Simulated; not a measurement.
# Al2C3Mg, a composed functional: a self-consistent calculation at fixed positions

Program: an electronic-structure code (development build), plane waves with its own PAW datasets. The cell is a crystal's, with a point defect. It was generated, and needn't be a real material.

## Input

Lengths are in Å, energies in eV and positions fractional. Keys for the starting density, mixing and convergence are left out.

```yaml
crystal:
  lattice:
    - [3.579449, 0.006362, 0.006849]
    - [-1.784214, 3.11051, 0.008855]
    - [0.011798, 0.024425, 6.110057]
  atoms:
    - { symbol: Al, position: [0.322326, 0.68567, 0.386625] }
    - { symbol: Al, position: [0.616145, 0.352476, 0.660407] }
    - { symbol: C, position: [0.288451, 0.636394, 0.736883] }
    - { symbol: C, position: [0.700475, 0.373343, 0.260905] }
    - { symbol: Mg, position: [0.003394, 0.017815, 0.014641] }
    - { symbol: C, position: [0.981921, 0.983386, 0.474223] }
kpoints:
  mp_grid: { grid: [6, 6, 3], shift: [0.5, 0.5, 0.0] }
magnetization:
  spin_polarized: false
scf:
  occupations: { method: fermi_dirac, width: 0.0267 }
  lower_state_search: "off"
hamiltonian:
  pseudopotentials: { kind: paw }
  xc:
    exchange: { pbe: { weight: 1.0, kappa: 0.603, mu: 0.1749 } }
    correlation: pbe
basis:
  ecutwfc: 420
```

## Result

- Free energy: -3713.6275 eV per cell, -618.9379 eV per atom (its zero depends on the PAW datasets)
- Energy extrapolated to zero smearing: -3713.6241 eV per cell
- Valence electrons: 28
- k-points at the start of the run: 54
- Spin: not polarised

Electrons near each atom are the smooth valence density's integral over a sphere (radii in Å: Al 1.40, C 1.06, Mg 1.40). The spheres may overlap, only waves up to 11 Å⁻¹ are summed, and the values aren't ionic charges.

| Atom | Electrons |
|---|---|
| Al 1 | 2.99 |
| Al 2 | 2.73 |
| C 3 | 3.72 |
| C 4 | 3.55 |
| Mg 5 | 8.87 |
| C 6 | 3.63 |

Long-wave Fourier components of the smooth valence density, as its integral over the cell times exp(-iG·r), in electrons:

| h k l | d, Å | Re | Im |
|---|---|---|---|
| 0 0 1 | 6.110 | 2.25 | -0.97 |
| 0 1 0 | 3.114 | 5.54 | -0.30 |
| 1 0 0 | 3.108 | 7.54 | -0.16 |
| 1 -1 0 | 3.099 | 6.54 | 0.44 |
| 0 0 2 | 3.055 | 4.29 | -0.59 |
| 0 1 1 | 2.783 | 2.23 | -2.15 |
| 1 0 1 | 2.778 | 8.86 | -1.20 |
| 0 1 -1 | 2.765 | 7.85 | -0.16 |
| 1 -1 -1 | 2.764 | 8.17 | 1.62 |
| 1 -1 1 | 2.763 | 1.77 | -0.53 |
| 1 0 -1 | 2.762 | 1.29 | 0.76 |
| 0 1 2 | 2.189 | 9.47 | -1.14 |
| 1 0 2 | 2.187 | 7.52 | -0.56 |
| 1 -1 -2 | 2.176 | 8.17 | 1.23 |

This state isn't known to be the ground state.
